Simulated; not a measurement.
# BaMg4P3, PBE: a self-consistent calculation at fixed positions

Program: an electronic-structure code (development build), plane waves with its own PAW datasets. The cell is a known structure type with other elements put in, then strained and with its atoms displaced. It was generated, and needn't be a real material.

## Input

Lengths are in Å, energies in eV and positions fractional. Keys for the starting density, mixing and convergence are left out.

```yaml
crystal:
  lattice:
    - [4.821411, -0.03919, -0.071266]
    - [-0.03919, 4.740984, 0.000754]
    - [-0.133136, 0.001408, 8.781437]
  atoms:
    - { symbol: Ba, position: [0.984659, 0.014877, 0.995429] }
    - { symbol: Mg, position: [0.979059, 0.554226, 0.296584] }
    - { symbol: Mg, position: [0.509339, 0.929063, 0.346881] }
    - { symbol: Mg, position: [0.021357, 0.537424, 0.707728] }
    - { symbol: Mg, position: [0.570396, 0.997843, 0.69003] }
    - { symbol: P, position: [0.076621, 0.937575, 0.496751] }
    - { symbol: P, position: [0.483449, 0.470098, 0.161671] }
    - { symbol: P, position: [0.505274, 0.496251, 0.873212] }
kpoints:
  mp_grid: { grid: [4, 4, 2], shift: [0.0, 0.0, 0.0] }
magnetization:
  spin_polarized: false
scf:
  occupations: { method: cold, width: 0.0649 }
  lower_state_search: "off"
hamiltonian:
  pseudopotentials: { kind: paw }
  xc: pbe
basis:
  ecutwfc: 420
```

## Result

- Free energy: -15914.5395 eV per cell, -1989.3174 eV per atom (its zero depends on the PAW datasets)
- Energy extrapolated to zero smearing: -15914.5383 eV per cell
- Valence electrons: 65
- k-points at the start of the run: 20
- Spin: not polarised

Electrons near each atom are the smooth valence density's integral over a sphere (radii in Å: Ba 1.40, Mg 1.40, P 1.39). The spheres may overlap, only waves up to 11 Å⁻¹ are summed, and the values aren't ionic charges.

| Atom | Electrons |
|---|---|
| Ba 1 | 7.38 |
| Mg 2 | 8.93 |
| Mg 3 | 8.91 |
| Mg 4 | 8.85 |
| Mg 5 | 8.82 |
| P 6 | 4.39 |
| P 7 | 4.36 |
| P 8 | 4.31 |

Long-wave Fourier components of the smooth valence density, as its integral over the cell times exp(-iG·r), in electrons:

| h k l | d, Å | Re | Im |
|---|---|---|---|
| 0 0 1 | 8.778 | -4.50 | 0.65 |
| 1 0 0 | 4.819 | 3.04 | 2.83 |
| 0 1 0 | 4.740 | 2.37 | 8.53 |
| 0 0 2 | 4.389 | -15.3 | 3.27 |
| 1 0 -1 | 4.279 | 3.14 | -0.05 |
| 1 0 1 | 4.172 | 0.72 | 0.73 |
| 0 1 -1 | 4.171 | -7.09 | -7.05 |
| 0 1 1 | 4.171 | -0.83 | -3.65 |
| 1 -1 0 | 3.408 | -17.0 | 1.38 |
| 1 1 0 | 3.352 | -16.9 | 4.95 |
| 1 0 -2 | 3.295 | 1.48 | -1.02 |
| 0 1 -2 | 3.221 | 14.7 | -5.08 |
| 0 1 2 | 3.221 | 7.30 | -3.02 |
| 1 -1 -1 | 3.200 | 17.3 | 1.98 |

This state isn't known to be the ground state.
